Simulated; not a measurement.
# Ir8Cm4, r2SCAN +U: a self-consistent calculation at fixed positions

Program: an electronic-structure code (development build), plane waves with its own PAW datasets. The cell matches entry 1524325 of the Crystallography Open Database, at 1.010 times its volume per atom.

## Input

Lengths are in Å, energies in eV and positions fractional. Keys for the starting density, mixing and convergence are left out.

```yaml
crystal:
  lattice:
    - [3.793188, 3.793188, 7.58637599]
    - [7.58637599, 3.793188, 3.793188]
    - [3.793188, 7.58637599, 3.793188]
  atoms:
    - { symbol: Ir, position: [0.3125, 0.3125, 0.3125], spin: 1.0 }
    - { symbol: Ir, position: [0.8125, 0.8125, 0.8125], spin: 1.0 }
    - { symbol: Ir, position: [0.0625, 0.5625, 0.0625], spin: 1.0 }
    - { symbol: Ir, position: [0.5625, 0.0625, 0.5625], spin: 1.0 }
    - { symbol: Ir, position: [0.0625, 0.5625, 0.5625], spin: 1.0 }
    - { symbol: Ir, position: [0.5625, 0.0625, 0.0625], spin: 1.0 }
    - { symbol: Ir, position: [0.0625, 0.0625, 0.5625], spin: 1.0 }
    - { symbol: Ir, position: [0.5625, 0.5625, 0.0625], spin: 1.0 }
    - { symbol: Cm, position: [0.0, 0.0, 0.0], spin: 7.0 }
    - { symbol: Cm, position: [0.5, 0.5, 0.5], spin: 7.0 }
    - { symbol: Cm, position: [0.125, 0.125, 0.125], spin: 7.0 }
    - { symbol: Cm, position: [0.625, 0.625, 0.625], spin: 7.0 }
kpoints:
  mp_grid: { grid: [4, 4, 4], shift: [0.5, 0.5, 0.5] }
magnetization:
  spin_polarized: true
scf:
  occupations: { method: fermi_dirac, width: 0.017 }
hamiltonian:
  pseudopotentials: { kind: paw }
  xc: r2scan
  hubbard:
    projectors: all-electron-ortho-atomic
    sites: [{ species: Cm, l: f, u_eff: 4.64 }]
basis:
  ecutwfc: 500
```

## Result

- Free energy: -160395.1352 eV per cell, -13366.2613 eV per atom (its zero depends on the PAW datasets)
- Energy extrapolated to zero smearing: -160395.1333 eV per cell
- Valence electrons: 208
- k-points at the start of the run: 10
- Spin: collinear

Electrons near each atom are the smooth valence density's integral over a sphere (radii in Å: Ir 1.40, Cm 1.40). The spheres may overlap, only waves up to 11 Å⁻¹ are summed, and the values aren't ionic charges. The spin moments are the program's own, from other spheres that don't overlap.

| Atom | Electrons | Spin moment, μB |
|---|---|---|
| Ir 1 | 16.18 | -0.12 |
| Ir 2 | 16.18 | -0.12 |
| Ir 3 | 16.18 | -0.13 |
| Ir 4 | 16.18 | -0.13 |
| Ir 5 | 16.18 | -0.13 |
| Ir 6 | 16.18 | -0.13 |
| Ir 7 | 16.18 | -0.13 |
| Ir 8 | 16.18 | -0.13 |
| Cm 9 | 15.43 | 7.00 |
| Cm 10 | 15.43 | 7.00 |
| Cm 11 | 15.43 | 7.00 |
| Cm 12 | 15.43 | 7.00 |

Long-wave Fourier components of the smooth valence density, as its integral over the cell times exp(-iG·r), in electrons:

| h k l | d, Å | Re | Im |
|---|---|---|---|
| 2 2 2 | 4.380 | -11.3 | -11.3 |
| 0 1 1 | 4.380 | -11.3 | 11.3 |
| 1 0 1 | 4.380 | -11.3 | 11.3 |
| 1 1 0 | 4.380 | -11.3 | 11.3 |
| 2 3 3 | 2.682 | 33.3 | 0.00 |
| 3 3 2 | 2.682 | 33.3 | 0.00 |
| 3 2 3 | 2.682 | 33.3 | 0.00 |
| 0 1 -1 | 2.682 | 33.3 | 0.00 |
| 1 0 -1 | 2.682 | 33.3 | 0.00 |
| 1 -1 0 | 2.682 | 33.3 | 0.00 |
| 3 3 4 | 2.287 | 33.9 | -33.9 |
| 3 4 3 | 2.287 | 33.9 | -33.9 |
| 4 3 3 | 2.287 | 33.9 | -33.9 |
| 2 3 1 | 2.287 | 33.9 | 33.9 |

This state isn't known to be the ground state. An open f shell has many self-consistent states, and a run often ends in a higher one.
